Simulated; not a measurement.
# Ca2H2Br2, Hartree-Fock: a self-consistent calculation at fixed positions

Program: an electronic-structure code (development build), plane waves with its own PAW datasets. The cell is strained, with displaced atoms. It was generated, and needn't be a real material.

## Input

Lengths are in Å, energies in eV and positions fractional. Keys for the starting density, mixing and convergence are left out.

```yaml
crystal:
  lattice:
    - [3.946654, 0.068896, -0.034034]
    - [0.068896, 3.701493, -0.090643]
    - [-0.069788, -0.185867, 7.841407]
  atoms:
    - { symbol: Ca, position: [0.0086, 0.491143, 0.127961] }
    - { symbol: Ca, position: [0.483579, 0.986745, 0.863158] }
    - { symbol: H, position: [0.033555, 0.979031, 0.003691] }
    - { symbol: H, position: [0.475723, 0.461313, 0.982804] }
    - { symbol: Br, position: [0.078828, 0.469662, 0.679061] }
    - { symbol: Br, position: [0.514261, 0.955453, 0.337474] }
kpoints:
  mp_grid: { grid: [3, 3, 2], shift: [0, 0, 0] }
magnetization:
  spin_polarized: false
scf:
  occupations: { method: fermi_dirac, width: 0.0991 }
hamiltonian:
  pseudopotentials: { kind: paw }
  xc: hf
basis:
  ecutwfc: 420
```

## Result

The hybrid ran on the mesh above. Its free energy and density were then corrected to a 5×5×3 mesh, by adding the change that a PBE run showed between the two meshes.

- Free energy: -9125.0692 eV per cell, -1520.8449 eV per atom (its zero depends on the PAW datasets)
- Valence electrons: 36
- k-points at the start of the run: 10
- Spin: not polarised

Electrons near each atom are the smooth valence density's integral over a sphere (radii in Å: Ca 1.40, H 0.66, Br 1.40). The spheres may overlap, only waves up to 11 Å⁻¹ are summed, and the values aren't ionic charges.

| Atom | Electrons |
|---|---|
| Ca 1 | 8.38 |
| Ca 2 | 8.46 |
| H 3 | 0.77 |
| H 4 | 0.78 |
| Br 5 | 6.23 |
| Br 6 | 6.18 |

Long-wave Fourier components of the smooth valence density, as its integral over the cell times exp(-iG·r), in electrons:

| h k l | d, Å | Re | Im |
|---|---|---|---|
| 0 0 1 | 7.834 | 7.90 | 0.72 |
| 1 0 0 | 3.944 | -0.51 | -3.12 |
| 0 0 2 | 3.917 | -3.92 | 0.61 |
| 0 1 0 | 3.697 | -0.08 | 0.44 |
| 1 0 -1 | 3.546 | -1.45 | 2.63 |
| 1 0 1 | 3.500 | 2.98 | -3.51 |
| 0 1 -1 | 3.406 | -1.40 | -2.93 |
| 0 1 1 | 3.283 | 0.34 | 2.58 |
| 1 0 -2 | 2.802 | 1.21 | 15.1 |
| 1 0 2 | 2.757 | -0.46 | -13.8 |
| 0 1 -2 | 2.755 | 1.51 | -14.2 |
| 1 1 0 | 2.746 | -13.2 | -0.45 |
| 1 -1 0 | 2.651 | -12.1 | 2.28 |
| 1 1 -1 | 2.630 | -2.87 | -0.30 |

This state isn't known to be the ground state.
